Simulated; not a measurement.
# Al2H, B3LYP5: a self-consistent calculation at fixed positions

Program: an electronic-structure code (development build), plane waves with its own PAW datasets. The cell is a known structure type with other elements put in, then strained and with its atoms displaced. It was generated, and needn't be a real material.

## Input

Lengths are in Å, energies in eV and positions fractional. Keys for the starting density, mixing and convergence are left out.

```yaml
crystal:
  lattice:
    - [2.246255, 1.46277, -0.02189]
    - [2.306345, -1.552104, -0.05025]
    - [0.508153, -0.05053, -4.585956]
  atoms:
    - { symbol: Al, position: [0.003269, 0.01117, 0.035273] }
    - { symbol: Al, position: [0.397281, 0.519466, 0.480683] }
    - { symbol: H, position: [0.729984, 0.824264, 0.744155] }
kpoints:
  mp_grid: { grid: [5, 5, 3], shift: [0, 0, 0] }
magnetization:
  spin_polarized: false
scf:
  occupations: { method: fermi_dirac }
hamiltonian:
  pseudopotentials: { kind: paw }
  xc: b3lyp5
basis:
  ecutwfc: 420
```

## Result

The hybrid ran on the mesh above. Its free energy and density were then corrected to a 7×7×4 mesh, by adding the change that a BLYP run showed between the two meshes.

- Free energy: -1093.6591 eV per cell, -364.5530 eV per atom (its zero depends on the PAW datasets)
- Valence electrons: 7
- k-points at the start of the run: 38
- Spin: not polarised

Electrons near each atom are the smooth valence density's integral over a sphere (radii in Å: Al 1.40, H 0.66). The spheres may overlap, only waves up to 11 Å⁻¹ are summed, and the values aren't ionic charges.

| Atom | Electrons |
|---|---|
| Al 1 | 2.44 |
| Al 2 | 2.42 |
| H 3 | 0.70 |

Long-wave Fourier components of the smooth valence density, as its integral over the cell times exp(-iG·r), in electrons:

| h k l | d, Å | Re | Im |
|---|---|---|---|
| 0 0 1 | 4.577 | -0.06 | 0.25 |
| 0 1 0 | 2.550 | 0.28 | 0.57 |
| 1 0 0 | 2.464 | -0.02 | 0.48 |
| 0 1 1 | 2.314 | -0.46 | 0.24 |
| 0 0 2 | 2.288 | -0.54 | -0.03 |
| 1 1 0 | 2.257 | -0.54 | 0.20 |
| 1 0 1 | 2.220 | -0.65 | -0.10 |
| 0 1 -1 | 2.151 | 0.26 | -0.24 |
| 1 1 1 | 2.133 | -0.17 | -0.41 |
| 1 0 -1 | 2.122 | 0.32 | -0.03 |
| 1 1 -1 | 1.931 | 0.17 | 0.54 |
| 0 1 2 | 1.781 | -0.15 | -0.26 |
| 1 0 2 | 1.724 | 0.00 | -0.13 |
| 1 1 2 | 1.718 | 0.03 | -0.15 |

This state isn't known to be the ground state.
